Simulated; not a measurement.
# ScPd2Sn, a composed functional: a self-consistent calculation at fixed positions

Program: an electronic-structure code (development build), plane waves with its own PAW datasets. The cell is a known structure type with other elements put in, at an estimated volume. It was generated, and needn't be a real material.

## Input

Lengths are in Å, energies in eV and positions fractional. Keys for the starting density, mixing and convergence are left out.

```yaml
crystal:
  lattice:
    - [0.0, 3.266245, 3.266245]
    - [3.266245, 0.0, 3.266245]
    - [3.266245, 3.266245, 0.0]
  atoms:
    - { symbol: Sc, position: [0.5, 0.5, 0.5] }
    - { symbol: Pd, position: [0.25, 0.25, 0.25] }
    - { symbol: Pd, position: [0.75, 0.75, 0.75] }
    - { symbol: Sn, position: [0.0, 0.0, 0.0] }
kpoints:
  mp_grid: { grid: [3, 3, 3], shift: [0, 0, 0] }
magnetization:
  spin_polarized: false
scf:
  occupations: { method: fermi_dirac, width: 0.0896 }
hamiltonian:
  pseudopotentials: { kind: paw }
  xc: { preset: r2scan0, exx: 0.367 }
basis:
  ecutwfc: 500
```

## Result

The hybrid ran on the mesh above. Its free energy and density were then corrected to a 5×5×5 mesh, by adding the change that an r2SCAN run showed between the two meshes.

- Free energy: -22150.4962 eV per cell, -5537.6241 eV per atom (its zero depends on the PAW datasets)
- Valence electrons: 61
- k-points at the start of the run: 4
- Spin: not polarised

Electrons near each atom are the smooth valence density's integral over a sphere (radii in Å: Sc 1.40, Pd 1.40, Sn 1.40). The spheres may overlap, only waves up to 11 Å⁻¹ are summed, and the values aren't ionic charges.

| Atom | Electrons |
|---|---|
| Sc 1 | 9.43 |
| Pd 2 | 17.49 |
| Pd 3 | 17.49 |
| Sn 4 | 12.33 |

Long-wave Fourier components of the smooth valence density, as its integral over the cell times exp(-iG·r), in electrons:

| h k l | d, Å | Re | Im |
|---|---|---|---|
| 0 1 0 | 3.772 | 2.32 | 0.00 |
| 1 0 0 | 3.772 | 2.32 | 0.00 |
| 0 0 1 | 3.772 | 2.32 | 0.00 |
| 1 1 1 | 3.772 | 2.32 | 0.00 |
| 0 1 1 | 3.266 | -9.62 | 0.00 |
| 1 0 1 | 3.266 | -9.62 | 0.00 |
| 1 1 0 | 3.266 | -9.62 | 0.00 |
| 1 -1 0 | 2.310 | 29.0 | 0.00 |
| 0 1 -1 | 2.310 | 29.0 | 0.00 |
| 1 0 -1 | 2.310 | 29.0 | 0.00 |
| 1 2 1 | 2.310 | 29.0 | 0.00 |
| 2 1 1 | 2.310 | 29.0 | 0.00 |
| 1 1 2 | 2.310 | 29.0 | 0.00 |
| 0 2 1 | 1.970 | 1.19 | 0.00 |

This state isn't known to be the ground state.
